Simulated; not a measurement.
# Sc4, a composed functional: a self-consistent calculation at fixed positions

Program: an electronic-structure code (development build), plane waves with its own PAW datasets. The cell is strained, with displaced atoms. It was generated, and needn't be a real material.

## Input

Lengths are in Å, energies in eV and positions fractional. Keys for the starting density, mixing and convergence are left out.

```yaml
crystal:
  lattice:
    - [-2.430799, 0.04753, 2.34216]
    - [2.230364, -4.421935, 2.046665]
    - [2.34041, 4.627042, 2.346832]
  atoms:
    - { symbol: Sc, position: [0.026416, 0.005995, 0.034394] }
    - { symbol: Sc, position: [0.011085, 0.496498, 0.493095] }
    - { symbol: Sc, position: [0.553565, 0.956181, 0.525933] }
    - { symbol: Sc, position: [0.470888, 0.515473, 0.97346] }
kpoints:
  mp_grid: { grid: [4, 3, 2], shift: [0, 0, 0] }
magnetization:
  spin_polarized: false
scf:
  occupations: { method: gaussian, width: 0.016 }
hamiltonian:
  pseudopotentials: { kind: paw }
  xc:
    exchange: pbe
    correlation: pbe
    exx: { coeff: 0.262, omega: 0.127 }
basis:
  ecutwfc: 420
```

## Result

The hybrid ran on the mesh above. Its free energy and density were then corrected to a 5×4×4 mesh, by adding the change that a PBE run showed between the two meshes.

- Free energy: -8542.9190 eV per cell, -2135.7297 eV per atom (its zero depends on the PAW datasets)
- Valence electrons: 44
- k-points at the start of the run: 14
- Spin: not polarised

Electrons near each atom are the smooth valence density's integral over a sphere (radii in Å: Sc 1.40). The spheres may overlap, only waves up to 11 Å⁻¹ are summed, and the values aren't ionic charges.

| Atom | Electrons |
|---|---|
| Sc 1 | 9.43 |
| Sc 2 | 9.47 |
| Sc 3 | 9.44 |
| Sc 4 | 9.42 |

Long-wave Fourier components of the smooth valence density, as its integral over the cell times exp(-iG·r), in electrons:

| h k l | d, Å | Re | Im |
|---|---|---|---|
| 0 0 1 | 5.347 | -0.22 | 0.67 |
| 0 1 0 | 5.029 | -0.29 | 2.75 |
| 0 1 -1 | 4.516 | 0.94 | -0.07 |
| 1 0 0 | 3.372 | 0.34 | -0.58 |
| 0 1 1 | 3.163 | -0.11 | -2.34 |
| 1 0 -1 | 2.872 | -0.05 | -0.22 |
| 1 -1 0 | 2.866 | 0.81 | 4.73 |
| 1 0 1 | 2.833 | -0.77 | -6.78 |
| 0 1 -2 | 2.790 | -0.91 | 8.27 |
| 1 -1 1 | 2.743 | 20.2 | -3.71 |
| 1 1 0 | 2.740 | -0.11 | -0.02 |
| 0 0 2 | 2.674 | 21.2 | -1.81 |
| 1 1 -1 | 2.663 | 22.0 | -0.32 |
| 0 2 -1 | 2.652 | 0.92 | -4.68 |

This state isn't known to be the ground state.
